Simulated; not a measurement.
# Rb3Au3Sb2, PBE: a self-consistent calculation at fixed positions

Program: an electronic-structure code (development build), plane waves with its own PAW datasets. The cell is strained, with displaced atoms. It was generated, and needn't be a real material.

## Input

Lengths are in Å, energies in eV and positions fractional. Keys for the starting density, mixing and convergence are left out.

```yaml
crystal:
  lattice:
    - [3.310952, 5.743566, 0.060461]
    - [-3.310945, 5.743562, 0.059835]
    - [-3.310245, 1.992452, 7.360036]
  atoms:
    - { symbol: Rb, position: [0.509097, 0.963242, 0.504928] }
    - { symbol: Rb, position: [0.069361, 0.83511, 0.276699] }
    - { symbol: Rb, position: [0.945761, 0.154608, 0.751535] }
    - { symbol: Au, position: [0.462553, 0.57006, 0.959614] }
    - { symbol: Au, position: [0.970051, 0.507597, 0.99486] }
    - { symbol: Au, position: [0.518066, 0.968114, 0.997939] }
    - { symbol: Sb, position: [0.257879, 0.533289, 0.72152] }
    - { symbol: Sb, position: [0.719583, 0.500187, 0.265984] }
kpoints:
  mp_grid: { grid: [3, 4, 3], shift: [0.0, 0.5, 0.0] }
magnetization:
  spin_polarized: false
scf:
  occupations: { method: fermi_dirac, width: 0.03 }
  lower_state_search: "off"
hamiltonian:
  pseudopotentials: { kind: paw }
  xc: pbe
basis:
  ecutwfc: 420
```

## Result

- Free energy: -62222.0496 eV per cell, -7777.7562 eV per atom (its zero depends on the PAW datasets)
- Energy extrapolated to zero smearing: -62222.0496 eV per cell
- Valence electrons: 114
- k-points at the start of the run: 18
- Spin: not polarised

Electrons near each atom are the smooth valence density's integral over a sphere (radii in Å: Rb 1.40, Au 1.40, Sb 1.40). The spheres may overlap, only waves up to 11 Å⁻¹ are summed, and the values aren't ionic charges.

| Atom | Electrons |
|---|---|
| Rb 1 | 7.44 |
| Rb 2 | 7.47 |
| Rb 3 | 7.47 |
| Au 4 | 17.83 |
| Au 5 | 17.72 |
| Au 6 | 17.80 |
| Sb 7 | 13.15 |
| Sb 8 | 13.19 |

Long-wave Fourier components of the smooth valence density, as its integral over the cell times exp(-iG·r), in electrons:

| h k l | d, Å | Re | Im |
|---|---|---|---|
| 0 0 1 | 7.339 | 39.3 | 5.39 |
| 1 0 0 | 5.566 | -13.3 | 0.66 |
| 0 1 1 | 5.566 | -11.4 | 4.70 |
| 1 1 0 | 5.528 | -6.43 | -8.55 |
| 1 1 1 | 5.136 | -27.1 | -3.43 |
| 0 1 0 | 5.066 | -25.6 | 15.0 |
| 1 0 -1 | 5.065 | -29.1 | 3.99 |
| 1 0 1 | 3.993 | 9.26 | 0.38 |
| 0 1 2 | 3.993 | 4.88 | 3.41 |
| 1 1 -1 | 3.933 | 2.81 | -9.79 |
| 0 0 2 | 3.670 | 14.3 | 7.79 |
| 1 1 2 | 3.530 | -26.0 | 1.03 |
| 0 1 -1 | 3.476 | -18.7 | 8.85 |
| 1 0 -2 | 3.475 | -19.1 | 5.63 |

This state isn't known to be the ground state.
